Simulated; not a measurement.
# O5Li5Bi, a composed functional: a self-consistent calculation at fixed positions

Program: an electronic-structure code (development build), plane waves with its own PAW datasets. The cell is a known structure type with other elements put in, at an estimated volume, with no exact symmetry. It was generated, and needn't be a real material.

## Input

Lengths are in Å, energies in eV and positions fractional. Keys for the starting density, mixing and convergence are left out.

```yaml
crystal:
  lattice:
    - [0.00333634, 4.27250989, 0.01804528]
    - [5.15196624, -2.13224791, -0.03214908]
    - [2.07642473, -0.02277042, -5.70458534]
  atoms:
    - { symbol: O, position: [0.513777, 0.963781, 0.900592] }
    - { symbol: O, position: [0.85766, 0.697575, 0.272009] }
    - { symbol: Li, position: [0.339168, 0.605517, 0.376318] }
    - { symbol: Bi, position: [0.964983, 0.008776, 0.018737] }
    - { symbol: Li, position: [0.711099, 0.442306, 0.666844] }
    - { symbol: O, position: [0.113784, 0.263387, 0.670494] }
    - { symbol: Li, position: [0.972376, 0.932917, 0.447651] }
    - { symbol: Li, position: [0.59072, 0.30048, 0.166941] }
    - { symbol: O, position: [0.903781, 0.677682, 0.805243] }
    - { symbol: O, position: [0.12798, 0.303421, 0.176613] }
    - { symbol: Li, position: [0.346728, 0.566465, 0.869228] }
kpoints:
  mp_grid: { grid: [5, 4, 3], shift: [0.0, 0.0, 0.0] }
magnetization:
  spin_polarized: false
scf:
  occupations: { method: fermi_dirac }
  lower_state_search: "off"
hamiltonian:
  pseudopotentials: { kind: paw }
  xc: { exchange: pbe, correlation: vwn5 }
basis:
  ecutwfc: 420
```

## Result

- Free energy: -16410.1869 eV per cell, -1491.8352 eV per atom (its zero depends on the PAW datasets)
- Energy extrapolated to zero smearing: -16410.1837 eV per cell
- Valence electrons: 60
- k-points at the start of the run: 31
- Spin: not polarised

Electrons near each atom are the smooth valence density's integral over a sphere (radii in Å: O 0.95, Li 1.40, Bi 1.40). The spheres may overlap, only waves up to 11 Å⁻¹ are summed, and the values aren't ionic charges.

| Atom | Electrons |
|---|---|
| O 1 | 5.64 |
| O 2 | 5.86 |
| Li 3 | 2.84 |
| Bi 4 | 13.56 |
| Li 5 | 3.57 |
| O 6 | 5.64 |
| Li 7 | 3.43 |
| Li 8 | 2.86 |
| O 9 | 5.63 |
| O 10 | 5.71 |
| Li 11 | 3.29 |

Long-wave Fourier components of the smooth valence density, as the integral over the cell of the density times exp(-iG·r), in electrons:

| h k l | d, Å | Re | Im |
|---|---|---|---|
| 0 0 1 | 5.695 | 15.2 | 1.18 |
| 0 1 0 | 4.835 | 5.07 | 0.42 |
| 0 1 1 | 4.543 | 11.6 | 0.24 |
| 1 0 0 | 3.914 | 17.2 | 2.48 |
| 1 -1 0 | 3.902 | 15.0 | 2.99 |
| 1 -1 -1 | 3.466 | 2.25 | 8.25 |
| 1 0 1 | 3.446 | 2.81 | -0.73 |
| 0 1 -1 | 3.182 | 10.3 | -0.50 |
| 1 0 -1 | 3.043 | 2.01 | 4.22 |
| 1 -1 1 | 3.018 | 2.07 | -2.06 |
| 0 1 2 | 2.939 | -0.99 | 1.38 |
| 0 0 2 | 2.848 | -4.70 | 0.65 |
| 1 -2 -1 | 2.635 | 6.86 | 7.62 |
| 1 1 1 | 2.633 | 4.14 | -0.68 |

This state isn't known to be the ground state.
